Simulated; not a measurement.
# Hg8Zn8, PBE: a self-consistent calculation at fixed positions

Program: an electronic-structure code (development build), plane waves with its own PAW datasets. The cell is a known structure type with other elements put in, at an estimated volume. It was generated, and needn't be a real material.

## Input

Lengths are in Å, energies in eV and positions fractional. Keys for the starting density, mixing and convergence are left out.

```yaml
crystal:
  lattice:
    - [5.943453, 0.0, 0.0]
    - [0.0, 7.622111, 0.0]
    - [0.0, 0.0, 7.91734]
  atoms:
    - { symbol: Hg, position: [0.1382, 0.07269, 0.10084] }
    - { symbol: Hg, position: [0.3618, 0.92731, 0.60084] }
    - { symbol: Hg, position: [0.6382, 0.42731, 0.89916] }
    - { symbol: Hg, position: [0.8618, 0.57269, 0.39916] }
    - { symbol: Hg, position: [0.8618, 0.92731, 0.89916] }
    - { symbol: Hg, position: [0.6382, 0.07269, 0.39916] }
    - { symbol: Hg, position: [0.3618, 0.57269, 0.10084] }
    - { symbol: Hg, position: [0.1382, 0.42731, 0.60084] }
    - { symbol: Zn, position: [0.54145, 0.62021, 0.63546] }
    - { symbol: Zn, position: [0.95855, 0.37979, 0.13546] }
    - { symbol: Zn, position: [0.04145, 0.87979, 0.36454] }
    - { symbol: Zn, position: [0.45855, 0.12021, 0.86454] }
    - { symbol: Zn, position: [0.45855, 0.37979, 0.36454] }
    - { symbol: Zn, position: [0.04145, 0.62021, 0.86454] }
    - { symbol: Zn, position: [0.95855, 0.12021, 0.63546] }
    - { symbol: Zn, position: [0.54145, 0.87979, 0.13546] }
kpoints:
  mp_grid: { grid: [3, 3, 3], shift: [0.5, 0.5, 0.5] }
magnetization:
  spin_polarized: false
scf:
  occupations: { method: fermi_dirac, width: 0.0217 }
  lower_state_search: "off"
hamiltonian:
  pseudopotentials: { kind: paw }
  xc: pbe
basis:
  ecutwfc: 420
```

## Result

- Free energy: -137055.3968 eV per cell, -8565.9623 eV per atom (its zero depends on the PAW datasets)
- Energy extrapolated to zero smearing: -137055.3968 eV per cell
- Valence electrons: 256
- k-points at the start of the run: 8
- Spin: not polarised

Electrons near each atom are the smooth valence density's integral over a sphere (radii in Å: Hg 1.40, Zn 1.40). The spheres may overlap, only waves up to 11 Å⁻¹ are summed, and the values aren't ionic charges.

| Atom | Electrons |
|---|---|
| Hg 1 | 18.75 |
| Hg 2 | 18.75 |
| Hg 3 | 18.75 |
| Hg 4 | 18.75 |
| Hg 5 | 18.75 |
| Hg 6 | 18.75 |
| Hg 7 | 18.75 |
| Hg 8 | 18.75 |
| Zn 9 | 11.16 |
| Zn 10 | 11.16 |
| Zn 11 | 11.16 |
| Zn 12 | 11.16 |
| Zn 13 | 11.16 |
| Zn 14 | 11.16 |
| Zn 15 | 11.16 |
| Zn 16 | 11.16 |

Long-wave Fourier components of the smooth valence density, as its integral over the cell times exp(-iG·r), in electrons:

| h k l | d, Å | Re | Im |
|---|---|---|---|
| 1 1 1 | 4.033 | 21.0 | 0.00 |
| 1 1 -1 | 4.033 | 21.0 | 0.00 |
| 1 -1 1 | 4.033 | 21.0 | 0.00 |
| 1 -1 -1 | 4.033 | 21.0 | 0.00 |
| 0 0 2 | 3.959 | 25.9 | 0.00 |
| 0 2 0 | 3.811 | 76.3 | 0.00 |
| 0 2 1 | 3.434 | 2.21 | 0.00 |
| 0 2 -1 | 3.434 | -2.21 | 0.00 |
| 1 0 2 | 3.295 | -60.1 | 0.00 |
| 1 0 -2 | 3.295 | 60.1 | 0.00 |
| 1 1 2 | 3.024 | -71.7 | 0.00 |
| 1 1 -2 | 3.024 | 71.7 | 0.00 |
| 1 -1 2 | 3.024 | 71.7 | 0.00 |
| 1 -1 -2 | 3.024 | -71.7 | 0.00 |

This state isn't known to be the ground state.
